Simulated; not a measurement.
# Rh4Bi4, a composed functional: a self-consistent calculation at fixed positions

Program: an electronic-structure code (development build), plane waves with its own PAW datasets. The cell is strained, with displaced atoms. It was generated, and needn't be a real material.

## Input

Lengths are in Å, energies in eV and positions fractional. Keys for the starting density, mixing and convergence are left out.

```yaml
crystal:
  lattice:
    - [4.106429, -0.003267, -5.66605]
    - [-2.051912, 3.547758, 0.002987]
    - [4.1113, 0.009087, 5.669572]
  atoms:
    - { symbol: Rh, position: [0.991714, 0.009761, 0.00871] }
    - { symbol: Rh, position: [0.470415, 0.059024, 0.468796] }
    - { symbol: Rh, position: [0.271828, 0.967186, 0.766266] }
    - { symbol: Rh, position: [0.746953, 0.045937, 0.231685] }
    - { symbol: Bi, position: [0.09072, 0.752502, 0.35049] }
    - { symbol: Bi, position: [0.55785, 0.606124, 0.759485] }
    - { symbol: Bi, position: [0.420881, 0.166003, 0.172366] }
    - { symbol: Bi, position: [0.927338, 0.289921, 0.667716] }
kpoints:
  mp_grid: { grid: [3, 5, 3], shift: [0.5, 0.5, 0.0] }
magnetization:
  spin_polarized: false
scf:
  occupations: { method: fermi_dirac }
  lower_state_search: "off"
hamiltonian:
  pseudopotentials: { kind: paw }
  xc: { exchange: r2scan, correlation: pbe }
basis:
  ecutwfc: 500
```

## Result

- Free energy: -75292.3206 eV per cell, -9411.5401 eV per atom (its zero depends on the PAW datasets)
- Energy extrapolated to zero smearing: -75292.2506 eV per cell
- Valence electrons: 128
- k-points at the start of the run: 23
- Spin: not polarised

Electrons near each atom are the smooth valence density's integral over a sphere (radii in Å: Rh 1.40, Bi 1.40). The spheres may overlap, only waves up to 11 Å⁻¹ are summed, and the values aren't ionic charges.

| Atom | Electrons |
|---|---|
| Rh 1 | 16.35 |
| Rh 2 | 17.27 |
| Rh 3 | 16.53 |
| Rh 4 | 16.47 |
| Bi 5 | 13.14 |
| Bi 6 | 13.12 |
| Bi 7 | 13.45 |
| Bi 8 | 12.89 |

Long-wave Fourier components of the smooth valence density, as its integral over the cell times exp(-iG·r), in electrons:

| h k l | d, Å | Re | Im |
|---|---|---|---|
| 0 0 1 | 6.032 | -3.36 | -1.54 |
| 1 0 0 | 6.022 | -3.00 | -4.58 |
| 1 0 -1 | 5.668 | 2.24 | 2.83 |
| 1 -1 0 | 3.856 | -8.87 | -13.0 |
| 0 1 -1 | 3.852 | 11.2 | 16.0 |
| 1 0 1 | 3.558 | 19.7 | 1.84 |
| 1 -1 1 | 3.554 | 26.0 | 13.6 |
| 0 1 0 | 3.549 | 42.3 | -8.18 |
| 1 0 -2 | 3.340 | -0.97 | -2.41 |
| 2 0 -1 | 3.335 | -0.89 | -0.04 |
| 0 0 2 | 3.016 | -19.1 | -2.07 |
| 2 -1 0 | 3.011 | -27.0 | 17.9 |
| 2 0 0 | 3.011 | 17.9 | 8.10 |
| 1 -1 -1 | 3.011 | 25.0 | -3.04 |

This state isn't known to be the ground state.
